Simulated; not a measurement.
# LuPt3, PBEsol: a self-consistent calculation at fixed positions

Program: an electronic-structure code (development build), plane waves with its own PAW datasets. The cell is a known structure type with other elements put in, at an estimated volume. It was generated, and needn't be a real material.

## Input

Lengths are in Å, energies in eV and positions fractional. Keys for the starting density, mixing and convergence are left out.

```yaml
crystal:
  lattice:
    - [4.002074, 0.0, 0.0]
    - [0.0, 4.002074, 0.0]
    - [0.0, 0.0, 4.002074]
  atoms:
    - { symbol: Lu, position: [0.0, 0.0, 0.0] }
    - { symbol: Pt, position: [0.0, 0.5, 0.5] }
    - { symbol: Pt, position: [0.5, 0.0, 0.5] }
    - { symbol: Pt, position: [0.5, 0.5, 0.0] }
kpoints:
  mp_grid: { grid: [5, 5, 5], shift: [0.5, 0.5, 0.5] }
magnetization:
  spin_polarized: false
scf:
  occupations: { method: methfessel_paxton, width: 0.0151 }
  lower_state_search: "off"
hamiltonian:
  pseudopotentials: { kind: paw }
  xc: pbesol
basis:
  ecutwfc: 420
```

## Result

- Free energy: -51767.0891 eV per cell, -12941.7723 eV per atom (its zero depends on the PAW datasets)
- Energy extrapolated to zero smearing: -51767.0890 eV per cell
- Valence electrons: 79
- k-points at the start of the run: 10
- Spin: not polarised

Electrons near each atom are the smooth valence density's integral over a sphere (radii in Å: Lu 1.40, Pt 1.40). The spheres may overlap, only waves up to 11 Å⁻¹ are summed, and the values aren't ionic charges.

| Atom | Electrons |
|---|---|
| Lu 1 | 23.29 |
| Pt 2 | 17.11 |
| Pt 3 | 17.11 |
| Pt 4 | 17.11 |

Long-wave Fourier components of the smooth valence density, as its integral over the cell times exp(-iG·r), in electrons:

| h k l | d, Å | Re | Im |
|---|---|---|---|
| 0 0 1 | 4.002 | 6.46 | 0.00 |
| 0 1 0 | 4.002 | 6.46 | 0.00 |
| 1 0 0 | 4.002 | 6.46 | 0.00 |
| 0 1 1 | 2.830 | 6.37 | 0.00 |
| 0 1 -1 | 2.830 | 6.37 | 0.00 |
| 1 0 1 | 2.830 | 6.37 | 0.00 |
| 1 0 -1 | 2.830 | 6.37 | 0.00 |
| 1 1 0 | 2.830 | 6.37 | 0.00 |
| 1 -1 0 | 2.830 | 6.37 | 0.00 |
| 1 1 1 | 2.311 | 38.2 | 0.00 |
| 1 1 -1 | 2.311 | 38.2 | 0.00 |
| 1 -1 1 | 2.311 | 38.2 | 0.00 |
| 1 -1 -1 | 2.311 | 38.2 | 0.00 |
| 0 0 2 | 2.001 | 31.6 | 0.00 |

This state isn't known to be the ground state.
